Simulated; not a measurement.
# CrF6Mg, LDA +U: a self-consistent calculation at fixed positions

Program: an electronic-structure code (development build), plane waves with its own PAW datasets. The cell is strained, with displaced atoms. It was generated, and needn't be a real material.

## Input

Lengths are in Å, energies in eV and positions fractional. Keys for the starting density, mixing and convergence are left out.

```yaml
crystal:
  lattice:
    - [5.133222, -0.023707, 0.018238]
    - [-2.587142, 4.333635, 0.038293]
    - [0.029382, -2.834073, 4.412829]
  atoms:
    - { symbol: Cr, position: [0.03585, 0.069926, 0.034941], spin: 3.0 }
    - { symbol: F, position: [0.249798, 0.91026, 0.781157], spin: 0.0 }
    - { symbol: F, position: [0.842182, 0.103233, 0.774747], spin: 0.0 }
    - { symbol: F, position: [0.685605, 0.478869, 0.788561], spin: 0.0 }
    - { symbol: F, position: [0.75933, 0.121597, 0.203581], spin: 0.0 }
    - { symbol: F, position: [0.097161, 0.833819, 0.198337], spin: 0.0 }
    - { symbol: F, position: [0.333583, 0.489858, 0.273706], spin: 0.0 }
    - { symbol: Mg, position: [0.478244, 0.991105, 0.465599], spin: 0.0 }
kpoints:
  mp_grid: { grid: [4, 5, 4], shift: [0.0, 0.0, 0.0] }
magnetization:
  spin_polarized: true
scf:
  occupations: { method: fermi_dirac, width: 0.014 }
  lower_state_search: "off"
hamiltonian:
  pseudopotentials: { kind: paw }
  xc: lda
  hubbard:
    projectors: all-electron-ortho-atomic
    sites: [{ species: Cr, l: d, u_eff: 2.17 }]
basis:
  ecutwfc: 420
```

## Result

- Free energy: -9989.4583 eV per cell, -1248.6823 eV per atom (its zero depends on the PAW datasets)
- Energy extrapolated to zero smearing: -9989.4583 eV per cell
- Valence electrons: 66
- k-points at the start of the run: 42
- Spin: collinear
- Total spin moment of the cell: about 2.0 μB

Electrons near each atom are the smooth valence density's integral over a sphere (radii in Å: Cr 1.40, F 0.96, Mg 1.40). The spheres may overlap, only waves up to 11 Å⁻¹ are summed, and the values aren't ionic charges. The spin moments are the program's own, from other spheres that don't overlap.

| Atom | Electrons | Spin moment, μB |
|---|---|---|
| Cr 1 | 15.60 | 1.46 |
| F 2 | 6.69 | 0.01 |
| F 3 | 6.69 | -0.01 |
| F 4 | 6.69 | -0.03 |
| F 5 | 6.75 | 0.02 |
| F 6 | 6.71 | 0.00 |
| F 7 | 6.83 | 0.02 |
| Mg 8 | 9.84 | 0.00 |

Eigenvalues of the Hubbard occupation matrices (spin up; spin down):

- Cr 1 3d: 0.31 0.34 0.35 0.97 0.97; 0.15 0.17 0.22 0.28 0.29

Long-wave Fourier components of the smooth valence density, as its integral over the cell times exp(-iG·r), in electrons:

| h k l | d, Å | Re | Im |
|---|---|---|---|
| 0 0 1 | 4.444 | 9.47 | -3.62 |
| 1 -1 0 | 4.212 | -0.58 | 0.10 |
| 1 0 0 | 4.195 | 5.95 | -1.45 |
| 0 1 -1 | 4.085 | 4.23 | -3.45 |
| 1 -1 1 | 3.682 | 23.6 | -1.62 |
| 0 1 0 | 3.662 | 21.9 | -4.45 |
| 1 0 -1 | 3.640 | 26.6 | 2.79 |
| 1 0 1 | 2.678 | 9.60 | -0.34 |
| 1 -1 -1 | 2.670 | 5.41 | 1.22 |
| 0 1 -2 | 2.612 | 9.84 | 2.71 |
| 2 -1 0 | 2.567 | 5.09 | -1.69 |
| 1 -2 1 | 2.522 | -1.83 | 10.1 |
| 1 1 -1 | 2.502 | 1.86 | -4.00 |
| 0 1 1 | 2.291 | 3.83 | -3.94 |

This state isn't known to be the ground state.
